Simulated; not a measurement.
# NiTiSb, a composed functional: a self-consistent calculation at fixed positions

Program: an electronic-structure code (development build), plane waves with its own PAW datasets. The cell matches entry 1539550 of the Crystallography Open Database, at 1.024 times its volume per atom.

## Input

Lengths are in Å, energies in eV and positions fractional. Keys for the starting density, mixing and convergence are left out.

```yaml
crystal:
  lattice:
    - [0.0, 2.961996, 2.961996]
    - [2.961996, 0.0, 2.961996]
    - [2.961996, 2.961996, 0.0]
  atoms:
    - { symbol: Ni, position: [0.0, 0.0, 0.0], spin: 2.0 }
    - { symbol: Ti, position: [0.25, 0.25, 0.25], spin: 1.0 }
    - { symbol: Sb, position: [0.75, 0.75, 0.75], spin: 0.0 }
kpoints:
  mp_grid: { grid: [5, 5, 5], shift: [0, 0, 0] }
magnetization:
  spin_polarized: true
scf:
  occupations: { method: cold, width: 0.0263 }
hamiltonian:
  pseudopotentials: { kind: paw }
  xc:
    exchange: pbe
    correlation: pbe
    exx: { coeff: 0.32, omega: 0.146 }
basis:
  ecutwfc: 420
```

## Result

- Free energy: -14827.9943 eV per cell, -4942.6648 eV per atom (its zero depends on the PAW datasets)
- Energy extrapolated to zero smearing: -14827.9943 eV per cell
- Valence electrons: 45
- k-points at the start of the run: 10
- Spin: collinear
- Total spin moment of the cell: about 1.0 μB

Electrons near each atom are the smooth valence density's integral over a sphere (radii in Å: Ni 1.38, Ti 1.40, Sb 1.40). The spheres may overlap, only waves up to 11 Å⁻¹ are summed, and the values aren't ionic charges. The spin moments are the program's own, from other spheres that don't overlap.

| Atom | Electrons | Spin moment, μB |
|---|---|---|
| Ni 1 | 18.24 | 0.09 |
| Ti 2 | 10.87 | 0.77 |
| Sb 3 | 13.47 | -0.02 |

Long-wave Fourier components of the smooth valence density, as its integral over the cell times exp(-iG·r), in electrons:

| h k l | d, Å | Re | Im |
|---|---|---|---|
| 0 0 1 | 3.420 | 14.6 | 1.90 |
| 0 1 0 | 3.420 | 14.6 | 1.90 |
| 1 0 0 | 3.420 | 14.5 | 1.85 |
| 1 1 1 | 3.420 | 14.5 | -1.85 |
| 0 1 1 | 2.962 | -2.26 | -0.04 |
| 1 0 1 | 2.962 | -2.30 | 0.00 |
| 1 1 0 | 2.962 | -2.30 | 0.00 |
| 0 1 -1 | 2.094 | 22.0 | 0.00 |
| 1 0 -1 | 2.094 | 22.1 | 0.01 |
| 1 1 2 | 2.094 | 22.1 | -0.01 |
| 1 2 1 | 2.094 | 22.1 | -0.01 |
| 1 -1 0 | 2.094 | 22.1 | 0.01 |
| 2 1 1 | 2.094 | 22.3 | 0.00 |
| 0 1 2 | 1.786 | 9.40 | -0.97 |

This state isn't known to be the ground state.
